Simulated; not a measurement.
# Os2LuSi2, PBE: a self-consistent calculation at fixed positions

Program: an electronic-structure code (development build), plane waves with its own PAW datasets. The cell matches entry 1538244 of the Crystallography Open Database, at 0.971 times its volume per atom.

## Input

Lengths are in Å, energies in eV and positions fractional. Keys for the starting density, mixing and convergence are left out.

```yaml
crystal:
  lattice:
    - [0.0, 4.07999, 0.0]
    - [4.07999, 0.0, 0.0]
    - [2.039995, 2.039995, -4.74056]
  atoms:
    - { symbol: Os, position: [0.75, 0.25, 0.5] }
    - { symbol: Os, position: [0.25, 0.75, 0.5] }
    - { symbol: Lu, position: [0.0, 0.0, 0.0] }
    - { symbol: Si, position: [0.375, 0.375, 0.25] }
    - { symbol: Si, position: [0.625, 0.625, 0.75] }
kpoints:
  mp_grid: { grid: [5, 5, 4], shift: [0.5, 0.5, 0.0] }
magnetization:
  spin_polarized: false
scf:
  occupations: { method: fermi_dirac }
  lower_state_search: "off"
hamiltonian:
  pseudopotentials: { kind: paw }
  xc: pbe
basis:
  ecutwfc: 420
```

## Result

- Free energy: -38776.4066 eV per cell, -7755.2813 eV per atom (its zero depends on the PAW datasets)
- Energy extrapolated to zero smearing: -38776.3663 eV per cell
- Valence electrons: 65
- k-points at the start of the run: 33
- Spin: not polarised

Electrons near each atom are the smooth valence density's integral over a sphere (radii in Å: Os 1.40, Lu 1.40, Si 1.40). The spheres may overlap, only waves up to 11 Å⁻¹ are summed, and the values aren't ionic charges.

| Atom | Electrons |
|---|---|
| Os 1 | 15.28 |
| Os 2 | 15.28 |
| Lu 3 | 22.89 |
| Si 4 | 4.34 |
| Si 5 | 4.34 |

Long-wave Fourier components of the smooth valence density, as its integral over the cell times exp(-iG·r), in electrons:

| h k l | d, Å | Re | Im |
|---|---|---|---|
| 0 0 1 | 4.741 | -4.32 | 0.00 |
| 0 1 0 | 3.748 | 16.7 | 0.00 |
| 0 1 1 | 3.748 | 16.7 | 0.00 |
| 1 0 0 | 3.748 | 16.7 | 0.00 |
| 1 0 1 | 3.748 | 16.7 | 0.00 |
| 1 1 1 | 2.885 | 1.23 | 0.00 |
| 1 -1 0 | 2.885 | 1.23 | 0.00 |
| 0 1 2 | 2.498 | 16.0 | 0.00 |
| 0 1 -1 | 2.498 | 16.0 | 0.00 |
| 1 0 2 | 2.498 | 16.0 | 0.00 |
| 1 0 -1 | 2.498 | 16.0 | 0.00 |
| 1 1 0 | 2.465 | 29.3 | 0.00 |
| 1 1 2 | 2.465 | 29.3 | 0.00 |
| 1 -1 1 | 2.465 | 29.3 | 0.00 |

This state isn't known to be the ground state.
